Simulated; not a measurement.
# Mo2O8Cl2Fe2, PBE: a self-consistent calculation at fixed positions

Program: an electronic-structure code (development build), plane waves with its own PAW datasets. The cell is disordered. It was generated, and needn't be a real material.

## Input

Lengths are in Å, energies in eV and positions fractional. Keys for the starting density, mixing and convergence are left out.

```yaml
crystal:
  lattice:
    - [5.971378, -0.786273, 1.231283]
    - [-0.619378, 6.037004, -1.124154]
    - [-1.069349, -0.063338, 6.797574]
  atoms:
    - { symbol: Mo, position: [0.801576, 0.501124, 0.847617] }
    - { symbol: Mo, position: [0.145409, 0.960124, 0.670403] }
    - { symbol: O, position: [0.029899, 0.170324, 0.247891] }
    - { symbol: O, position: [0.523576, 0.858782, 0.799319] }
    - { symbol: O, position: [0.623048, 0.211874, 0.139769] }
    - { symbol: O, position: [0.336122, 0.408941, 0.830309] }
    - { symbol: O, position: [0.884627, 0.202043, 0.527796] }
    - { symbol: O, position: [0.519689, 0.361159, 0.518496] }
    - { symbol: O, position: [0.167284, 0.504025, 0.563325] }
    - { symbol: O, position: [0.881182, 0.113374, 0.967647] }
    - { symbol: Cl, position: [0.266858, 0.942057, 0.088313] }
    - { symbol: Cl, position: [0.538547, 0.977336, 0.388326] }
    - { symbol: Fe, position: [0.895707, 0.580919, 0.315706] }
    - { symbol: Fe, position: [0.381452, 0.506566, 0.218414] }
kpoints:
  mp_grid: { grid: [3, 3, 3], shift: [0.5, 0.0, 0.5] }
magnetization:
  spin_polarized: false
scf:
  occupations: { method: fermi_dirac }
  lower_state_search: "off"
hamiltonian:
  pseudopotentials: { kind: paw }
  xc: pbe
basis:
  ecutwfc: 420
```

## Result

- Free energy: -25526.2671 eV per cell, -1823.3048 eV per atom (its zero depends on the PAW datasets)
- Energy extrapolated to zero smearing: -25525.7575 eV per cell
- Valence electrons: 122
- k-points at the start of the run: 14
- Spin: not polarised

Electrons near each atom are the smooth valence density's integral over a sphere (radii in Å: Mo 1.40, O 0.95, Cl 1.28, Fe 1.40). The spheres may overlap, only waves up to 11 Å⁻¹ are summed, and the values aren't ionic charges.

| Atom | Electrons |
|---|---|
| Mo 1 | 11.71 |
| Mo 2 | 11.74 |
| O 3 | 5.18 |
| O 4 | 5.18 |
| O 5 | 5.22 |
| O 6 | 5.21 |
| O 7 | 5.20 |
| O 8 | 5.21 |
| O 9 | 5.19 |
| O 10 | 5.17 |
| Cl 11 | 5.92 |
| Cl 12 | 5.95 |
| Fe 13 | 14.71 |
| Fe 14 | 14.65 |

Long-wave Fourier components of the smooth valence density, as its integral over the cell times exp(-iG·r), in electrons:

| h k l | d, Å | Re | Im |
|---|---|---|---|
| 0 0 1 | 6.777 | -4.03 | -9.11 |
| 1 0 0 | 5.938 | 3.79 | -1.33 |
| 0 1 0 | 5.878 | -16.5 | -8.54 |
| 0 1 -1 | 4.860 | 4.09 | -13.9 |
| 1 -1 0 | 4.839 | -2.65 | -6.87 |
| 1 0 1 | 4.473 | -5.18 | 6.85 |
| 1 0 -1 | 4.459 | -7.86 | -0.56 |
| 1 -1 1 | 4.228 | 7.97 | 3.25 |
| 0 1 1 | 4.114 | -0.14 | 12.0 |
| 1 1 0 | 3.729 | 8.64 | -5.09 |
| 1 -1 -1 | 3.701 | -1.58 | 1.18 |
| 1 1 -1 | 3.420 | -5.87 | -6.15 |
| 0 0 2 | 3.389 | -19.5 | 3.19 |
| 0 1 -2 | 3.174 | 21.0 | 2.77 |

This state isn't known to be the ground state.
